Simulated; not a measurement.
# CsSbF6, a composed functional: a self-consistent calculation at fixed positions

Program: an electronic-structure code (development build), plane waves with its own PAW datasets. The cell matches entry 1529843 of the Crystallography Open Database, at 0.994 times its volume per atom.

## Input

Lengths are in Å, energies in eV and positions fractional. Keys for the starting density, mixing and convergence are left out.

```yaml
crystal:
  lattice:
    - [3.94427565, 2.27723034, 2.74828784]
    - [-3.94427565, 2.27723034, 2.74828784]
    - [0.0, -4.55446068, 2.74828784]
  atoms:
    - { symbol: Cs, position: [0.5, 0.5, 0.5] }
    - { symbol: Sb, position: [0.0, 0.0, 0.0] }
    - { symbol: F, position: [0.1993, 0.2839, 0.9179] }
    - { symbol: F, position: [0.9179, 0.1993, 0.2839] }
    - { symbol: F, position: [0.2839, 0.9179, 0.1993] }
    - { symbol: F, position: [0.8007, 0.7161, 0.0821] }
    - { symbol: F, position: [0.0821, 0.8007, 0.7161] }
    - { symbol: F, position: [0.7161, 0.0821, 0.8007] }
kpoints:
  mp_grid: { grid: [4, 4, 4], shift: [0.0, 0.0, 0.0] }
magnetization:
  spin_polarized: false
scf:
  occupations: { method: fermi_dirac }
  lower_state_search: "off"
hamiltonian:
  pseudopotentials: { kind: paw }
  xc: { exchange: { slater: 0.2, b88: 0.8 }, correlation: lyp }
basis:
  ecutwfc: 420
```

## Result

- Free energy: -16932.5175 eV per cell, -2116.5647 eV per atom (its zero depends on the PAW datasets)
- Energy extrapolated to zero smearing: -16932.5175 eV per cell
- Valence electrons: 66
- k-points at the start of the run: 14
- Spin: not polarised

Electrons near each atom are the smooth valence density's integral over a sphere (radii in Å: Cs 1.40, Sb 1.40, F 0.96). The spheres may overlap, only waves up to 11 Å⁻¹ are summed, and the values aren't ionic charges.

| Atom | Electrons |
|---|---|
| Cs 1 | 6.67 |
| Sb 2 | 14.63 |
| F 3 | 6.75 |
| F 4 | 6.75 |
| F 5 | 6.75 |
| F 6 | 6.75 |
| F 7 | 6.75 |
| F 8 | 6.75 |

Long-wave Fourier components of the smooth valence density, as the integral over the cell of the density times exp(-iG·r), in electrons:

| h k l | d, Å | Re | Im |
|---|---|---|---|
| 0 0 1 | 5.261 | 18.5 | 0.00 |
| 0 1 0 | 5.261 | 18.5 | 0.00 |
| 1 0 0 | 5.261 | 18.5 | 0.00 |
| 1 -1 0 | 3.944 | 14.9 | 0.00 |
| 1 0 -1 | 3.944 | 14.9 | 0.00 |
| 0 1 -1 | 3.944 | 14.9 | 0.00 |
| 0 1 1 | 3.530 | 14.1 | 0.00 |
| 1 0 1 | 3.530 | 14.1 | 0.00 |
| 1 1 0 | 3.530 | 14.1 | 0.00 |
| 1 -1 1 | 3.156 | 12.2 | 0.00 |
| 1 -1 -1 | 3.156 | 12.2 | 0.00 |
| 1 1 -1 | 3.156 | 12.2 | 0.00 |
| 1 1 1 | 2.748 | -19.8 | 0.00 |
| 0 0 2 | 2.630 | -2.16 | 0.00 |

This state isn't known to be the ground state.
